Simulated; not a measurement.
# S8Ga2In2Cd2, r2SCAN: a self-consistent calculation at fixed positions

Program: an electronic-structure code (development build), plane waves with its own PAW datasets. The cell is strained, with displaced atoms. It was generated, and needn't be a real material.

## Input

Lengths are in Å, energies in eV and positions fractional. Keys for the starting density, mixing and convergence are left out.

```yaml
crystal:
  lattice:
    - [6.061631, 3.537293, 0.178365]
    - [-1.95699, 3.427215, 0.025918]
    - [4.257061, 0.295353, 12.39469]
  atoms:
    - { symbol: S, position: [0.323618, 0.686944, 0.344948] }
    - { symbol: S, position: [0.823538, 0.161564, 0.338851] }
    - { symbol: S, position: [0.114209, 0.522338, 0.10249] }
    - { symbol: S, position: [0.620739, 0.049652, 0.098031] }
    - { symbol: Ga, position: [0.017331, 0.633371, 0.287657] }
    - { symbol: Ga, position: [0.532246, 0.143345, 0.284356] }
    - { symbol: In, position: [0.259511, 0.384748, 0.803335] }
    - { symbol: In, position: [0.765378, 0.899856, 0.800465] }
    - { symbol: Cd, position: [0.242326, 0.794838, 0.535291] }
    - { symbol: Cd, position: [0.730767, 0.296739, 0.537419] }
    - { symbol: S, position: [0.380153, 0.966306, 0.926273] }
    - { symbol: S, position: [0.877437, 0.466376, 0.913433] }
    - { symbol: S, position: [0.358132, 0.316317, 0.61382] }
    - { symbol: S, position: [0.857891, 0.803687, 0.615311] }
kpoints:
  mp_grid: { grid: [3, 5, 2], shift: [0.0, 0.5, 0.0] }
magnetization:
  spin_polarized: false
scf:
  occupations: { method: gaussian, width: 0.0751 }
  lower_state_search: "off"
hamiltonian:
  pseudopotentials: { kind: paw }
  xc: r2scan
basis:
  ecutwfc: 500
```

## Result

- Free energy: -42590.5395 eV per cell, -3042.1814 eV per atom (its zero depends on the PAW datasets)
- Energy extrapolated to zero smearing: -42590.5322 eV per cell
- Valence electrons: 140
- k-points at the start of the run: 16
- Spin: not polarised

Electrons near each atom are the smooth valence density's integral over a sphere (radii in Å: S 1.32, Ga 1.40, In 1.40, Cd 1.40). The spheres may overlap, only waves up to 11 Å⁻¹ are summed, and the values aren't ionic charges.

| Atom | Electrons |
|---|---|
| S 1 | 5.43 |
| S 2 | 5.44 |
| S 3 | 5.08 |
| S 4 | 5.07 |
| Ga 5 | 12.06 |
| Ga 6 | 12.03 |
| In 7 | 11.39 |
| In 8 | 11.44 |
| Cd 9 | 18.91 |
| Cd 10 | 18.85 |
| S 11 | 5.02 |
| S 12 | 5.09 |
| S 13 | 5.55 |
| S 14 | 5.54 |

Long-wave Fourier components of the smooth valence density, as the integral over the cell of the density times exp(-iG·r), in electrons:

| h k l | d, Å | Re | Im |
|---|---|---|---|
| 0 0 1 | 12.305 | -30.7 | 4.40 |
| 1 0 1 | 6.838 | 1.69 | 0.03 |
| 1 0 0 | 6.651 | -0.66 | 1.15 |
| 0 0 2 | 6.153 | -0.63 | 5.44 |
| 1 0 2 | 5.473 | -2.00 | -0.76 |
| 1 0 -1 | 5.197 | 0.42 | 0.04 |
| 1 0 3 | 4.132 | -0.72 | -0.17 |
| 0 0 3 | 4.102 | -17.7 | 30.9 |
| 1 0 -2 | 3.933 | -2.09 | -2.87 |
| 0 1 0 | 3.904 | -0.05 | -1.25 |
| 0 1 -1 | 3.889 | 0.37 | -1.43 |
| 0 1 1 | 3.574 | 0.59 | -0.98 |
| 0 1 -2 | 3.538 | 0.44 | 0.66 |
| 2 0 1 | 3.505 | 8.78 | -38.5 |

This state isn't known to be the ground state.
